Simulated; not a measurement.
# Ti2Na2S3Se, a composed functional: a self-consistent calculation at fixed positions

Program: an electronic-structure code (development build), plane waves with its own PAW datasets. The cell is a crystal's, with a point defect. It was generated, and needn't be a real material.

## Input

Lengths are in Å, energies in eV and positions fractional. Keys for the starting density, mixing and convergence are left out.

```yaml
crystal:
  lattice:
    - [5.155024, 2.897472, -0.05977]
    - [-1.777973, 3.000758, -0.02658]
    - [1.685524, 0.88618, 6.790069]
  atoms:
    - { symbol: Ti, position: [0.999424, 0.011962, 0.996737] }
    - { symbol: Ti, position: [0.508696, 0.49642, 0.997217] }
    - { symbol: Na, position: [0.008728, 0.498429, 0.499271] }
    - { symbol: Na, position: [0.496825, 0.005238, 0.503587] }
    - { symbol: S, position: [0.232216, 0.517782, 0.814645] }
    - { symbol: S, position: [0.710238, 0.98607, 0.832315] }
    - { symbol: S, position: [0.269466, 0.986843, 0.17687] }
    - { symbol: Se, position: [0.782013, 0.509199, 0.175143] }
kpoints:
  mp_grid: { grid: [3, 5, 3], shift: [0.0, 0.0, 0.0] }
magnetization:
  spin_polarized: false
scf:
  occupations: { method: cold, width: 0.0558 }
  lower_state_search: "off"
hamiltonian:
  pseudopotentials: { kind: paw }
  xc: { exchange: r2scan, correlation: pbe }
total_charge: 2
basis:
  ecutwfc: 500
```

## Result

- Free energy: -16210.0065 eV per cell, -2026.2508 eV per atom (its zero depends on the PAW datasets)
- Energy extrapolated to zero smearing: -16210.0065 eV per cell
- Valence electrons: 74
- k-points at the start of the run: 23
- Spin: not polarised

Electrons near each atom are the smooth valence density's integral over a sphere (radii in Å: Ti 1.40, Na 1.40, S 1.32, Se 1.40). The spheres may overlap, only waves up to 11 Å⁻¹ are summed, and the values aren't ionic charges.

| Atom | Electrons |
|---|---|
| Ti 1 | 11.30 |
| Ti 2 | 11.35 |
| Na 3 | 8.16 |
| Na 4 | 8.17 |
| S 5 | 5.49 |
| S 6 | 5.61 |
| S 7 | 5.50 |
| Se 8 | 15.43 |

Long-wave Fourier components of the smooth valence density, as its integral over the cell times exp(-iG·r), in electrons:

| h k l | d, Å | Re | Im |
|---|---|---|---|
| 0 0 1 | 6.808 | 18.2 | -7.97 |
| 1 0 0 | 5.709 | 1.60 | 8.95 |
| 1 0 1 | 5.071 | 9.00 | 3.02 |
| 1 0 -1 | 3.904 | -7.27 | 7.78 |
| 0 1 0 | 3.487 | -8.64 | 0.54 |
| 0 0 2 | 3.404 | 16.9 | -6.65 |
| 1 0 2 | 3.329 | 5.41 | -5.87 |
| 0 1 -1 | 3.123 | -3.84 | -7.27 |
| 0 1 1 | 3.084 | -3.24 | 7.69 |
| 1 -1 0 | 3.000 | -2.17 | -8.12 |
| 1 1 0 | 2.952 | -2.89 | -8.38 |
| 2 0 1 | 2.917 | -0.99 | 8.28 |
| 1 -1 1 | 2.911 | 9.67 | -2.67 |
| 2 0 0 | 2.855 | 10.2 | 1.85 |

This state isn't known to be the ground state.
